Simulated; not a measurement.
# Br8Nb2, PBE: a self-consistent calculation at fixed positions

Program: an electronic-structure code (development build), plane waves with its own PAW datasets. The cell is a known structure type with other elements put in, at an estimated volume. It was generated, and needn't be a real material.

## Input

Lengths are in Å, energies in eV and positions fractional. Keys for the starting density, mixing and convergence are left out.

```yaml
crystal:
  lattice:
    - [0.0, 7.190109, 0.0]
    - [4.132716, -3.595054, 4.661526]
    - [4.445253, 3.595054, -4.661526]
  atoms:
    - { symbol: Br, position: [0.66734, 0.19182, 0.85714] }
    - { symbol: Br, position: [0.33266, 0.80818, 0.14286] }
    - { symbol: Br, position: [0.26673, 0.7441, 0.69806] }
    - { symbol: Br, position: [0.22069, 0.2559, 0.30194] }
    - { symbol: Br, position: [0.73327, 0.2559, 0.30194] }
    - { symbol: Br, position: [0.77931, 0.7441, 0.69806] }
    - { symbol: Br, position: [0.2132, 0.24133, 0.81493] }
    - { symbol: Br, position: [0.7868, 0.75867, 0.18507] }
    - { symbol: Nb, position: [0.22198, 0.0, 0.0] }
    - { symbol: Nb, position: [0.77802, 0.0, 0.0] }
kpoints:
  mp_grid: { grid: [3, 3, 3], shift: [0.0, 0.0, 0.0] }
magnetization:
  spin_polarized: false
scf:
  occupations: { method: methfessel_paxton, width: 0.0103 }
  lower_state_search: "off"
hamiltonian:
  pseudopotentials: { kind: paw }
  xc: pbe
basis:
  ecutwfc: 420
```

## Result

- Free energy: -31378.4064 eV per cell, -3137.8406 eV per atom (its zero depends on the PAW datasets)
- Energy extrapolated to zero smearing: -31378.4064 eV per cell
- Valence electrons: 82
- k-points at the start of the run: 10
- Spin: not polarised

Electrons near each atom are the smooth valence density's integral over a sphere (radii in Å: Br 1.40, Nb 1.40). The spheres may overlap, only waves up to 11 Å⁻¹ are summed, and the values aren't ionic charges.

| Atom | Electrons |
|---|---|
| Br 1 | 6.22 |
| Br 2 | 6.22 |
| Br 3 | 6.14 |
| Br 4 | 6.14 |
| Br 5 | 6.14 |
| Br 6 | 6.14 |
| Br 7 | 6.16 |
| Br 8 | 6.16 |
| Nb 9 | 11.47 |
| Nb 10 | 11.47 |

Long-wave Fourier components of the smooth valence density, as its integral over the cell times exp(-iG·r), in electrons:

| h k l | d, Å | Re | Im |
|---|---|---|---|
| 0 0 1 | 6.419 | 26.1 | 0.00 |
| 0 1 0 | 6.208 | 25.4 | 0.00 |
| 1 0 0 | 5.694 | 1.63 | 0.00 |
| 1 -1 1 | 5.694 | 1.63 | 0.00 |
| 1 0 1 | 5.509 | 3.36 | 0.00 |
| 1 -1 0 | 5.509 | 3.36 | 0.00 |
| 0 1 -1 | 4.662 | 24.1 | 0.00 |
| 0 1 1 | 4.287 | 17.9 | 0.00 |
| 1 0 -1 | 3.597 | -0.67 | 0.00 |
| 1 -1 2 | 3.597 | -0.67 | 0.00 |
| 2 -1 1 | 3.595 | -14.7 | 0.00 |
| 1 1 0 | 3.521 | 0.46 | 0.00 |
| 1 -2 1 | 3.521 | 0.46 | 0.00 |
| 1 -1 -1 | 3.459 | 0.91 | 0.00 |

This state isn't known to be the ground state.
